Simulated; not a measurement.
# Ta4O10, PBEsol: a self-consistent calculation at fixed positions

Program: an electronic-structure code (development build), plane waves with its own PAW datasets. The cell is strained, with displaced atoms. It was generated, and needn't be a real material.

## Input

Lengths are in Å, energies in eV and positions fractional. Keys for the starting density, mixing and convergence are left out.

```yaml
crystal:
  lattice:
    - [6.32801029, 2.37746655, 0.0001389]
    - [6.32675581, -2.37416207, 0.00965404]
    - [1.34394156, 0.01085419, -5.29484565]
  atoms:
    - { symbol: Ta, position: [0.40091684, 0.87684388, 0.73719817] }
    - { symbol: Ta, position: [0.12119651, 0.60910246, 0.76392841] }
    - { symbol: Ta, position: [0.61092249, 0.1132608, 0.23700259] }
    - { symbol: Ta, position: [0.8955586, 0.39771715, 0.20806653] }
    - { symbol: O, position: [0.10415946, 0.88487695, 0.76613076] }
    - { symbol: O, position: [0.87829949, 0.11262392, 0.24826707] }
    - { symbol: O, position: [0.44438468, 0.3545712, 0.01515562] }
    - { symbol: O, position: [0.680556, 0.5357891, 0.4884941] }
    - { symbol: O, position: [0.55813025, 0.66410184, 0.99077604] }
    - { symbol: O, position: [0.33918039, 0.43767576, 0.51174257] }
    - { symbol: O, position: [0.72006497, 0.88019517, 0.66118521] }
    - { symbol: O, position: [0.12584591, 0.26538976, 0.85366932] }
    - { symbol: O, position: [0.26116841, 0.13049009, 0.37066089] }
    - { symbol: O, position: [0.88027206, 0.72136274, 0.14693355] }
kpoints:
  mp_grid: { grid: [4, 4, 4], shift: [0.0, 0.5, 0.5] }
magnetization:
  spin_polarized: false
scf:
  occupations: { method: fermi_dirac }
  lower_state_search: "off"
hamiltonian:
  pseudopotentials: { kind: paw }
  xc: pbesol
basis:
  ecutwfc: 420
```

## Result

- Free energy: -44843.0509 eV per cell, -3203.0751 eV per atom (its zero depends on the PAW datasets)
- Energy extrapolated to zero smearing: -44843.0509 eV per cell
- Valence electrons: 112
- k-points at the start of the run: 32
- Spin: not polarised

Electrons near each atom are the smooth valence density's integral over a sphere (radii in Å: Ta 1.40, O 0.95). The spheres may overlap, only waves up to 11 Å⁻¹ are summed, and the values aren't ionic charges.

| Atom | Electrons |
|---|---|
| Ta 1 | 12.79 |
| Ta 2 | 13.01 |
| Ta 3 | 13.35 |
| Ta 4 | 12.51 |
| O 5 | 5.89 |
| O 6 | 5.83 |
| O 7 | 6.22 |
| O 8 | 5.90 |
| O 9 | 6.10 |
| O 10 | 6.01 |
| O 11 | 5.76 |
| O 12 | 5.83 |
| O 13 | 5.79 |
| O 14 | 5.86 |

Long-wave Fourier components of the smooth valence density, as its integral over the cell times exp(-iG·r), in electrons:

| h k l | d, Å | Re | Im |
|---|---|---|---|
| 1 1 0 | 6.134 | -9.43 | 0.49 |
| 0 0 1 | 5.296 | 3.88 | 0.73 |
| 1 1 1 | 4.606 | 0.92 | 0.72 |
| 0 1 0 | 4.432 | -2.82 | -0.01 |
| 1 0 0 | 4.430 | -1.18 | 0.47 |
| 1 1 -1 | 3.596 | 0.06 | -0.02 |
| 1 0 1 | 3.564 | 26.5 | 0.93 |
| 0 1 1 | 3.550 | -26.8 | 1.14 |
| 0 1 -1 | 3.265 | 19.8 | -0.12 |
| 1 0 -1 | 3.253 | -19.2 | 2.35 |
| 1 2 0 | 3.100 | 1.58 | 0.38 |
| 2 1 0 | 3.099 | 1.50 | -0.49 |
| 2 2 0 | 3.067 | -27.3 | 4.07 |
| 2 2 1 | 2.991 | -0.65 | 0.55 |

This state isn't known to be the ground state.
